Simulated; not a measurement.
# Hg4P4O16Li4, r2SCAN: a self-consistent calculation at fixed positions

Program: an electronic-structure code (development build), plane waves with its own PAW datasets. The cell is strained, with displaced atoms. It was generated, and needn't be a real material.

## Input

Lengths are in Å, energies in eV and positions fractional. Keys for the starting density, mixing and convergence are left out.

```yaml
crystal:
  lattice:
    - [9.303428, -0.017901, -0.014631]
    - [-0.00895, 4.624283, 0.003962]
    - [4.638895, -0.002008, 8.137637]
  atoms:
    - { symbol: Hg, position: [0.170723, 0.001373, 0.160959] }
    - { symbol: Hg, position: [0.667763, 0.001422, 0.159781] }
    - { symbol: Hg, position: [0.079283, 0.497936, 0.841906] }
    - { symbol: Hg, position: [0.582118, 0.50626, 0.838027] }
    - { symbol: P, position: [0.374468, 0.500055, 0.25927] }
    - { symbol: P, position: [0.873956, 0.49786, 0.260257] }
    - { symbol: P, position: [0.379991, 0.001244, 0.735105] }
    - { symbol: P, position: [0.874704, 0.999081, 0.741816] }
    - { symbol: O, position: [0.023321, 0.311383, 0.139617] }
    - { symbol: O, position: [0.525278, 0.314999, 0.138175] }
    - { symbol: O, position: [0.228698, 0.817342, 0.863433] }
    - { symbol: O, position: [0.729772, 0.813886, 0.862803] }
    - { symbol: O, position: [0.339885, 0.677796, 0.140625] }
    - { symbol: O, position: [0.833692, 0.682993, 0.142935] }
    - { symbol: O, position: [0.410069, 0.185035, 0.863388] }
    - { symbol: O, position: [0.907719, 0.185038, 0.86349] }
    - { symbol: O, position: [0.41484, 0.697164, 0.372568] }
    - { symbol: O, position: [0.915288, 0.691334, 0.365783] }
    - { symbol: O, position: [0.033293, 0.801395, 0.628945] }
    - { symbol: O, position: [0.531244, 0.803743, 0.629403] }
    - { symbol: O, position: [0.214385, 0.300358, 0.370839] }
    - { symbol: O, position: [0.719897, 0.309788, 0.369204] }
    - { symbol: O, position: [0.335973, 0.189895, 0.633775] }
    - { symbol: O, position: [0.832256, 0.189736, 0.626876] }
    - { symbol: Li, position: [0.002492, 0.512641, 0.498122] }
    - { symbol: Li, position: [0.506078, 0.507368, 0.491088] }
    - { symbol: Li, position: [0.248934, 0.994541, 0.496891] }
    - { symbol: Li, position: [0.753397, 0.999798, 0.498643] }
kpoints:
  mp_grid: { grid: [3, 4, 3], shift: [0.0, 0.5, 0.0] }
magnetization:
  spin_polarized: false
scf:
  occupations: { method: fermi_dirac }
  lower_state_search: "off"
hamiltonian:
  pseudopotentials: { kind: paw }
  xc: r2scan
basis:
  ecutwfc: 500
```

## Result

- Free energy: -68277.9047 eV per cell, -2438.4966 eV per atom (its zero depends on the PAW datasets)
- Energy extrapolated to zero smearing: -68277.9047 eV per cell
- Valence electrons: 208
- k-points at the start of the run: 18
- Spin: not polarised

Electrons near each atom are the smooth valence density's integral over a sphere (radii in Å: Hg 1.40, P 1.39, O 0.95, Li 1.40). The spheres may overlap, only waves up to 11 Å⁻¹ are summed, and the values aren't ionic charges.

| Atom | Electrons |
|---|---|
| Hg 1 | 18.48 |
| Hg 2 | 18.52 |
| Hg 3 | 18.47 |
| Hg 4 | 18.49 |
| P 5 | 9.10 |
| P 6 | 9.59 |
| P 7 | 9.46 |
| P 8 | 9.09 |
| O 9 | 5.91 |
| O 10 | 5.90 |
| O 11 | 5.87 |
| O 12 | 5.94 |
| O 13 | 5.90 |
| O 14 | 5.87 |
| O 15 | 5.84 |
| O 16 | 5.87 |
| O 17 | 5.88 |
| O 18 | 5.95 |
| O 19 | 5.84 |
| O 20 | 5.89 |
| O 21 | 5.83 |
| O 22 | 5.91 |
| O 23 | 5.96 |
| O 24 | 5.86 |
| Li 25 | 3.48 |
| Li 26 | 3.50 |
| Li 27 | 3.48 |
| Li 28 | 3.51 |

Long-wave Fourier components of the smooth valence density, as its integral over the cell times exp(-iG·r), in electrons:

| h k l | d, Å | Re | Im |
|---|---|---|---|
| 0 0 1 | 8.145 | 25.8 | -0.71 |
| 1 0 0 | 8.090 | -0.27 | 0.57 |
| 1 0 1 | 8.068 | -0.22 | -0.17 |
| 1 0 -1 | 4.696 | 0.16 | 0.27 |
| 1 0 2 | 4.683 | 0.33 | 0.76 |
| 2 0 1 | 4.652 | -0.75 | -1.11 |
| 0 1 0 | 4.624 | 0.00 | 0.44 |
| 0 0 2 | 4.072 | -36.7 | 0.52 |
| 2 0 0 | 4.045 | -0.60 | -18.7 |
| 2 0 2 | 4.034 | -0.42 | 18.0 |
| 0 1 1 | 4.024 | -0.82 | -18.4 |
| 1 -1 0 | 4.022 | -0.08 | 0.06 |
| 0 1 -1 | 4.018 | 0.50 | 17.0 |
| 1 -1 1 | 4.016 | -0.01 | 0.69 |

This state isn't known to be the ground state.
